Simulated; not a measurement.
# F9Co3Cs3, r2SCAN: a self-consistent calculation at fixed positions

Program: an electronic-structure code (development build), plane waves with its own PAW datasets. The cell matches entry 1527098 of the Crystallography Open Database, at 1.000 times its volume per atom.

## Input

Lengths are in Å, energies in eV and positions fractional. Keys for the starting density, mixing and convergence are left out.

```yaml
crystal:
  lattice:
    - [3.09725591, 1.78819775, 7.53729277]
    - [-3.09725591, 1.78819775, 7.53729277]
    - [0.0, -3.5764055, 7.53729277]
  atoms:
    - { symbol: F, position: [0.7036, 0.7036, 0.2776] }
    - { symbol: F, position: [0.2776, 0.7036, 0.7036] }
    - { symbol: F, position: [0.7036, 0.2776, 0.7036] }
    - { symbol: F, position: [0.7224, 0.2964, 0.2964] }
    - { symbol: F, position: [0.2964, 0.2964, 0.7224] }
    - { symbol: F, position: [0.2964, 0.7224, 0.2964] }
    - { symbol: Co, position: [0.5, 0.5, 0.5] }
    - { symbol: Cs, position: [0.0, 0.0, 0.0] }
    - { symbol: F, position: [0.5, 0.5, 0.0] }
    - { symbol: F, position: [0.0, 0.5, 0.5] }
    - { symbol: F, position: [0.5, 0.0, 0.5] }
    - { symbol: Co, position: [0.3776, 0.3776, 0.3776] }
    - { symbol: Co, position: [0.6224, 0.6224, 0.6224] }
    - { symbol: Cs, position: [0.2192, 0.2192, 0.2192] }
    - { symbol: Cs, position: [0.7808, 0.7808, 0.7808] }
kpoints:
  mp_grid: { grid: [4, 4, 4], shift: [0.0, 0.0, 0.0] }
magnetization:
  spin_polarized: false
scf:
  occupations: { method: fermi_dirac }
  lower_state_search: "off"
hamiltonian:
  pseudopotentials: { kind: paw }
  xc: r2scan
basis:
  ecutwfc: 500
```

## Result

- Free energy: -39747.4084 eV per cell, -2649.8272 eV per atom (its zero depends on the PAW datasets)
- Energy extrapolated to zero smearing: -39747.1702 eV per cell
- Valence electrons: 141
- k-points at the start of the run: 13
- Spin: not polarised

Electrons near each atom are the smooth valence density's integral over a sphere (radii in Å: F 0.96, Co 1.39, Cs 1.40). The spheres may overlap, only waves up to 11 Å⁻¹ are summed, and the values aren't ionic charges.

| Atom | Electrons |
|---|---|
| F 1 | 6.72 |
| F 2 | 6.72 |
| F 3 | 6.72 |
| F 4 | 6.72 |
| F 5 | 6.72 |
| F 6 | 6.72 |
| Co 7 | 16.46 |
| Cs 8 | 6.73 |
| F 9 | 6.73 |
| F 10 | 6.73 |
| F 11 | 6.73 |
| Co 12 | 16.49 |
| Co 13 | 16.49 |
| Cs 14 | 6.70 |
| Cs 15 | 6.70 |

Long-wave Fourier components of the smooth valence density, as its integral over the cell times exp(-iG·r), in electrons:

| h k l | d, Å | Re | Im |
|---|---|---|---|
| 1 1 1 | 7.537 | 8.93 | 0.00 |
| 0 1 0 | 5.220 | -44.5 | 0.00 |
| 1 0 0 | 5.220 | -44.5 | 0.00 |
| 0 0 1 | 5.220 | -44.5 | 0.00 |
| 0 1 1 | 4.847 | 19.3 | 0.00 |
| 1 1 0 | 4.847 | 19.3 | 0.00 |
| 1 0 1 | 4.847 | 19.3 | 0.00 |
| 1 2 1 | 3.891 | -15.7 | 0.00 |
| 2 1 1 | 3.891 | -15.7 | 0.00 |
| 1 1 2 | 3.891 | -15.7 | 0.00 |
| 2 2 2 | 3.769 | 5.20 | 0.00 |
| 2 2 1 | 3.458 | 9.25 | 0.00 |
| 1 2 2 | 3.458 | 9.25 | 0.00 |
| 2 1 2 | 3.458 | 9.25 | 0.00 |

This state isn't known to be the ground state.
